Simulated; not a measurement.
# Ti2Cu4Sb6, r2SCAN: a self-consistent calculation at fixed positions

Program: an electronic-structure code (development build), plane waves with its own PAW datasets. The cell is a known structure type with other elements put in, at an estimated volume. It was generated, and needn't be a real material.

## Input

Lengths are in Å, energies in eV and positions fractional. Keys for the starting density, mixing and convergence are left out.

```yaml
crystal:
  lattice:
    - [0.0, 3.810609, 0.0]
    - [9.49355, -1.905305, 0.0]
    - [0.693709, 0.0, -6.758981]
  atoms:
    - { symbol: Ti, position: [0.35328, 0.70656, 0.0604] }
    - { symbol: Ti, position: [0.64672, 0.29344, 0.9396] }
    - { symbol: Cu, position: [0.28715, 0.5743, 0.4291] }
    - { symbol: Cu, position: [0.71285, 0.4257, 0.5709] }
    - { symbol: Sb, position: [0.24744, 0.49488, 0.79081] }
    - { symbol: Sb, position: [0.75256, 0.50512, 0.20919] }
    - { symbol: Cu, position: [0.04457, 0.08914, 0.8456] }
    - { symbol: Cu, position: [0.95543, 0.91086, 0.1544] }
    - { symbol: Sb, position: [0.41811, 0.83622, 0.36949] }
    - { symbol: Sb, position: [0.58189, 0.16378, 0.63051] }
    - { symbol: Sb, position: [0.08826, 0.17652, 0.17152] }
    - { symbol: Sb, position: [0.91174, 0.82348, 0.82848] }
kpoints:
  mp_grid: { grid: [5, 2, 3], shift: [0.5, 0.5, 0.0] }
magnetization:
  spin_polarized: false
scf:
  occupations: { method: fermi_dirac }
  lower_state_search: "off"
hamiltonian:
  pseudopotentials: { kind: paw }
  xc: r2scan
basis:
  ecutwfc: 500
```

## Result

- Free energy: -70527.7088 eV per cell, -5877.3091 eV per atom (its zero depends on the PAW datasets)
- Energy extrapolated to zero smearing: -70527.5934 eV per cell
- Valence electrons: 190
- k-points at the start of the run: 15
- Spin: not polarised

Electrons near each atom are the smooth valence density's integral over a sphere (radii in Å: Ti 1.40, Cu 1.40, Sb 1.40). The spheres may overlap, only waves up to 11 Å⁻¹ are summed, and the values aren't ionic charges.

| Atom | Electrons |
|---|---|
| Ti 1 | 11.11 |
| Ti 2 | 11.11 |
| Cu 3 | 18.96 |
| Cu 4 | 18.96 |
| Sb 5 | 13.35 |
| Sb 6 | 13.35 |
| Cu 7 | 18.97 |
| Cu 8 | 18.97 |
| Sb 9 | 13.30 |
| Sb 10 | 13.30 |
| Sb 11 | 13.30 |
| Sb 12 | 13.30 |

Long-wave Fourier components of the smooth valence density, as its integral over the cell times exp(-iG·r), in electrons:

| h k l | d, Å | Re | Im |
|---|---|---|---|
| 0 1 0 | 9.444 | -8.83 | 0.00 |
| 0 0 1 | 6.759 | 8.93 | 0.00 |
| 0 1 1 | 5.783 | 56.0 | 0.00 |
| 0 1 -1 | 5.249 | 4.03 | 0.00 |
| 0 2 0 | 4.722 | 16.7 | 0.00 |
| 0 2 1 | 4.071 | -10.5 | 0.00 |
| 1 0 0 | 3.735 | 12.7 | 0.00 |
| 1 -1 0 | 3.735 | 12.7 | 0.00 |
| 0 2 -1 | 3.698 | -23.5 | 0.00 |
| 0 0 2 | 3.380 | -9.41 | 0.00 |
| 1 0 1 | 3.298 | 25.5 | 0.00 |
| 1 -1 -1 | 3.298 | 25.5 | 0.00 |
| 0 1 2 | 3.290 | -33.6 | 0.00 |
| 1 1 0 | 3.260 | 50.9 | 0.00 |

This state isn't known to be the ground state.
